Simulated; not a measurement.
# Nd4ZnAs2, a composed functional: a self-consistent calculation at fixed positions

Program: an electronic-structure code (development build), plane waves with its own PAW datasets. The cell is a known structure type with other elements put in, at an estimated volume. It was generated, and needn't be a real material.

## Input

Lengths are in Å, energies in eV and positions fractional. Keys for the starting density, mixing and convergence are left out.

```yaml
crystal:
  lattice:
    - [5.395213, 0.0, 0.0]
    - [2.697232, 4.673041, 0.0]
    - [2.697485, 1.55768, 8.398532]
  atoms:
    - { symbol: Nd, position: [0.7912, 0.7912, 0.6264] }
    - { symbol: Nd, position: [0.2088, 0.2088, 0.3736] }
    - { symbol: Nd, position: [0.61521, 0.61521, 0.15437] }
    - { symbol: Nd, position: [0.38479, 0.38479, 0.84563] }
    - { symbol: Zn, position: [0.0, 0.0, 0.0] }
    - { symbol: As, position: [0.91465, 0.91465, 0.25605] }
    - { symbol: As, position: [0.08535, 0.08535, 0.74395] }
kpoints:
  mp_grid: { grid: [4, 4, 2], shift: [0.0, 0.0, 0.5] }
magnetization:
  spin_polarized: false
scf:
  occupations: { method: cold, width: 0.0766 }
  lower_state_search: "off"
hamiltonian:
  pseudopotentials: { kind: paw }
  xc: { exchange: { slater: 0.61, rpbe: 0.39 }, correlation: pbe }
basis:
  ecutwfc: 420
```

## Result

- Free energy: -41538.0999 eV per cell, -5934.0143 eV per atom (its zero depends on the PAW datasets)
- Energy extrapolated to zero smearing: -41538.0411 eV per cell
- Valence electrons: 98
- k-points at the start of the run: 16
- Spin: not polarised

Electrons near each atom are the smooth valence density's integral over a sphere (radii in Å: Nd 1.40, Zn 1.40, As 1.40). The spheres may overlap, only waves up to 11 Å⁻¹ are summed, and the values aren't ionic charges.

| Atom | Electrons |
|---|---|
| Nd 1 | 11.48 |
| Nd 2 | 11.48 |
| Nd 3 | 11.47 |
| Nd 4 | 11.47 |
| Zn 5 | 11.76 |
| As 6 | 14.20 |
| As 7 | 14.20 |

Long-wave Fourier components of the smooth valence density, as its integral over the cell times exp(-iG·r), in electrons:

| h k l | d, Å | Re | Im |
|---|---|---|---|
| 0 0 1 | 8.399 | 6.90 | 0.00 |
| 0 1 0 | 4.595 | 21.9 | 0.00 |
| 1 0 0 | 4.594 | 21.9 | 0.00 |
| 1 1 1 | 4.594 | 21.9 | 0.00 |
| 0 1 1 | 4.381 | 7.70 | 0.00 |
| 1 0 1 | 4.381 | 7.70 | 0.00 |
| 1 1 0 | 4.381 | 7.70 | 0.00 |
| 0 0 2 | 4.199 | -21.0 | 0.00 |
| 0 1 -1 | 3.753 | -10.6 | 0.00 |
| 1 0 -1 | 3.753 | -10.6 | 0.00 |
| 1 1 2 | 3.753 | -10.6 | 0.00 |
| 0 1 2 | 3.426 | 17.3 | 0.00 |
| 1 0 2 | 3.426 | 17.3 | 0.00 |
| 1 1 -1 | 3.426 | 17.3 | 0.00 |

This state isn't known to be the ground state.
